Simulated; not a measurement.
# Tl2Br2Zn, PBE: a self-consistent calculation at fixed positions

Program: an electronic-structure code (development build), plane waves with its own PAW datasets. The cell is a crystal's, with a point defect. It was generated, and needn't be a real material.

## Input

Lengths are in Å, energies in eV and positions fractional. Keys for the starting density, mixing and convergence are left out.

```yaml
crystal:
  lattice:
    - [3.925822, 0.121625, -4.117505]
    - [0.112735, 4.186711, -0.008891]
    - [3.914162, 0.103844, 4.105845]
  atoms:
    - { symbol: Tl, position: [0.001776, 0.956127, 0.002303] }
    - { symbol: Tl, position: [0.532481, 0.016709, 0.546174] }
    - { symbol: Br, position: [0.995291, 0.525876, 0.518787] }
    - { symbol: Br, position: [0.499001, 0.533863, 0.99125] }
    - { symbol: Zn, position: [0.78054, 0.520491, 0.216378] }
kpoints:
  mp_grid: { grid: [3, 4, 3], shift: [0.5, 0.0, 0.0] }
magnetization:
  spin_polarized: true
scf:
  occupations: { method: fermi_dirac, width: 0.0308 }
hamiltonian:
  pseudopotentials: { kind: paw }
  xc: pbe
basis:
  ecutwfc: 420
```

## Result

- Free energy: -31772.5084 eV per cell, -6354.5017 eV per atom (its zero depends on the PAW datasets)
- Energy extrapolated to zero smearing: -31772.5033 eV per cell
- Valence electrons: 52
- k-points at the start of the run: 19
- Spin: collinear, with every site's spin moment under 0.01 μB

Electrons near each atom are the smooth valence density's integral over a sphere (radii in Å: Tl 1.40, Br 1.40, Zn 1.40). The spheres may overlap, only waves up to 11 Å⁻¹ are summed, and the values aren't ionic charges.

| Atom | Electrons |
|---|---|
| Tl 1 | 11.29 |
| Tl 2 | 11.19 |
| Br 3 | 6.31 |
| Br 4 | 6.38 |
| Zn 5 | 12.23 |

Long-wave Fourier components of the smooth valence density, as its integral over the cell times exp(-iG·r), in electrons:

| h k l | d, Å | Re | Im |
|---|---|---|---|
| 1 0 0 | 5.679 | 2.35 | 12.6 |
| 0 0 1 | 5.663 | 2.79 | -6.58 |
| 0 1 0 | 4.182 | -0.52 | 4.39 |
| 1 0 -1 | 4.112 | 0.43 | 4.18 |
| 1 0 1 | 3.916 | 17.6 | -4.04 |
| 1 1 0 | 3.439 | -2.84 | -4.32 |
| 0 1 1 | 3.426 | -0.54 | 13.6 |
| 0 1 -1 | 3.305 | -3.06 | -6.82 |
| 1 -1 0 | 3.300 | -0.89 | -10.1 |
| 1 1 1 | 2.941 | 9.30 | -2.33 |
| 1 1 -1 | 2.938 | 25.6 | -3.24 |
| 1 -1 -1 | 2.926 | 26.2 | -1.50 |
| 2 0 0 | 2.839 | 10.1 | 0.54 |
| 0 0 2 | 2.832 | 9.55 | -7.41 |

This state isn't known to be the ground state.
